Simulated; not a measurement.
# S4Sr6Au2, r2SCAN: a self-consistent calculation at fixed positions

Program: an electronic-structure code (development build), plane waves with its own PAW datasets. The cell is a known structure type with other elements put in, at an estimated volume. It was generated, and needn't be a real material.

## Input

Lengths are in Å, energies in eV and positions fractional. Keys for the starting density, mixing and convergence are left out.

```yaml
crystal:
  lattice:
    - [4.08978, 2.361235, 5.963074]
    - [-4.08978, 2.361235, 5.963074]
    - [0.0, -4.72247, 5.963074]
  atoms:
    - { symbol: S, position: [0.138, 0.138, 0.138] }
    - { symbol: S, position: [0.362, 0.362, 0.362] }
    - { symbol: S, position: [0.862, 0.862, 0.862] }
    - { symbol: S, position: [0.638, 0.638, 0.638] }
    - { symbol: Sr, position: [0.97, 0.53, 0.25] }
    - { symbol: Sr, position: [0.25, 0.97, 0.53] }
    - { symbol: Sr, position: [0.53, 0.25, 0.97] }
    - { symbol: Sr, position: [0.03, 0.47, 0.75] }
    - { symbol: Sr, position: [0.75, 0.03, 0.47] }
    - { symbol: Sr, position: [0.47, 0.75, 0.03] }
    - { symbol: Au, position: [0.0, 0.0, 0.0] }
    - { symbol: Au, position: [0.5, 0.5, 0.5] }
kpoints:
  mp_grid: { grid: [3, 3, 3], shift: [0.0, 0.0, 0.0] }
magnetization:
  spin_polarized: false
scf:
  occupations: { method: gaussian, width: 0.1178 }
  lower_state_search: "off"
hamiltonian:
  pseudopotentials: { kind: paw }
  xc: r2scan
basis:
  ecutwfc: 500
```

## Result

- Free energy: -51295.1162 eV per cell, -4274.5930 eV per atom (its zero depends on the PAW datasets)
- Energy extrapolated to zero smearing: -51295.0696 eV per cell
- Valence electrons: 122
- k-points at the start of the run: 6
- Spin: not polarised

Electrons near each atom are the smooth valence density's integral over a sphere (radii in Å: S 1.32, Sr 1.40, Au 1.40). The spheres may overlap, only waves up to 11 Å⁻¹ are summed, and the values aren't ionic charges.

| Atom | Electrons |
|---|---|
| S 1 | 5.38 |
| S 2 | 5.38 |
| S 3 | 5.38 |
| S 4 | 5.38 |
| Sr 5 | 8.03 |
| Sr 6 | 8.03 |
| Sr 7 | 8.03 |
| Sr 8 | 8.03 |
| Sr 9 | 8.03 |
| Sr 10 | 8.03 |
| Au 11 | 17.93 |
| Au 12 | 17.93 |

Long-wave Fourier components of the smooth valence density, as its integral over the cell times exp(-iG·r), in electrons:

| h k l | d, Å | Re | Im |
|---|---|---|---|
| 0 1 1 | 5.553 | 20.3 | 0.00 |
| 1 0 1 | 5.553 | 20.3 | 0.00 |
| 1 1 0 | 5.553 | 20.3 | 0.00 |
| 1 -1 0 | 4.090 | 28.7 | 0.00 |
| 0 1 -1 | 4.090 | 28.7 | 0.00 |
| 1 0 -1 | 4.090 | 28.7 | 0.00 |
| 1 1 2 | 3.782 | 21.4 | 0.00 |
| 1 2 1 | 3.782 | 21.4 | 0.00 |
| 2 1 1 | 3.782 | 21.4 | 0.00 |
| 0 1 2 | 3.373 | 24.5 | 0.00 |
| 0 2 1 | 3.373 | -24.5 | 0.00 |
| 1 0 2 | 3.373 | -24.5 | 0.00 |
| 2 0 1 | 3.373 | 24.5 | 0.00 |
| 1 2 0 | 3.373 | 24.5 | 0.00 |

This state isn't known to be the ground state.
